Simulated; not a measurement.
# Ag2F8Au2, r2SCAN: a self-consistent calculation at fixed positions

Program: an electronic-structure code (development build), plane waves with its own PAW datasets. The cell is strained, with displaced atoms. It was generated, and needn't be a real material.

## Input

Lengths are in Å, energies in eV and positions fractional. Keys for the starting density, mixing and convergence are left out.

```yaml
crystal:
  lattice:
    - [-0.023452, 5.519314, -0.012087]
    - [5.690302, -0.023452, -0.16389]
    - [2.986485, 2.759219, -5.403284]
  atoms:
    - { symbol: Ag, position: [0.251078, 0.23195, 0.527806] }
    - { symbol: Ag, position: [0.760482, 0.735853, 0.504065] }
    - { symbol: F, position: [0.524571, 0.010672, 0.278446] }
    - { symbol: F, position: [0.030983, 0.215478, 0.23839] }
    - { symbol: F, position: [0.220157, 0.712537, 0.2228] }
    - { symbol: F, position: [0.679649, 0.537325, 0.248361] }
    - { symbol: F, position: [0.929029, 0.801094, 0.759932] }
    - { symbol: F, position: [0.428609, 0.950576, 0.76908] }
    - { symbol: F, position: [0.286816, 0.442602, 0.738403] }
    - { symbol: F, position: [0.784594, 0.310606, 0.759201] }
    - { symbol: Au, position: [0.491574, 0.008582, 0.989335] }
    - { symbol: Au, position: [0.020889, 0.503224, 0.968048] }
kpoints:
  mp_grid: { grid: [4, 4, 4], shift: [0.5, 0.0, 0.0] }
magnetization:
  spin_polarized: false
scf:
  occupations: { method: fermi_dirac }
  lower_state_search: "off"
hamiltonian:
  pseudopotentials: { kind: paw }
  xc: r2scan
basis:
  ecutwfc: 500
```

## Result

- Free energy: -48002.9955 eV per cell, -4000.2496 eV per atom (its zero depends on the PAW datasets)
- Energy extrapolated to zero smearing: -48002.9951 eV per cell
- Valence electrons: 132
- k-points at the start of the run: 32
- Spin: not polarised

Electrons near each atom are the smooth valence density's integral over a sphere (radii in Å: Ag 1.40, F 0.96, Au 1.40). The spheres may overlap, only waves up to 11 Å⁻¹ are summed, and the values aren't ionic charges.

| Atom | Electrons |
|---|---|
| Ag 1 | 17.84 |
| Ag 2 | 17.81 |
| F 3 | 6.68 |
| F 4 | 6.78 |
| F 5 | 6.84 |
| F 6 | 6.66 |
| F 7 | 6.78 |
| F 8 | 6.81 |
| F 9 | 6.80 |
| F 10 | 6.80 |
| Au 11 | 18.81 |
| Au 12 | 18.55 |

Long-wave Fourier components of the smooth valence density, as the integral over the cell of the density times exp(-iG·r), in electrons:

| h k l | d, Å | Re | Im |
|---|---|---|---|
| 0 0 1 | 5.309 | 0.26 | 7.46 |
| 0 1 1 | 5.135 | 3.21 | -1.69 |
| 1 0 1 | 4.906 | 2.44 | -0.05 |
| 0 1 0 | 4.895 | 0.15 | 0.39 |
| 1 0 0 | 4.888 | -0.87 | -3.52 |
| 1 -1 0 | 3.976 | -8.66 | -3.54 |
| 1 1 1 | 3.942 | -9.10 | -5.59 |
| 1 -1 -1 | 3.240 | -53.7 | 2.58 |
| 1 1 2 | 3.233 | -49.6 | -1.55 |
| 1 -1 1 | 3.128 | -47.2 | 3.81 |
| 1 1 0 | 3.102 | -49.4 | -3.35 |
| 0 1 2 | 3.085 | -1.73 | 0.71 |
| 1 0 2 | 2.986 | -5.30 | -1.27 |
| 1 0 -1 | 2.973 | -1.29 | -5.57 |

This state isn't known to be the ground state.
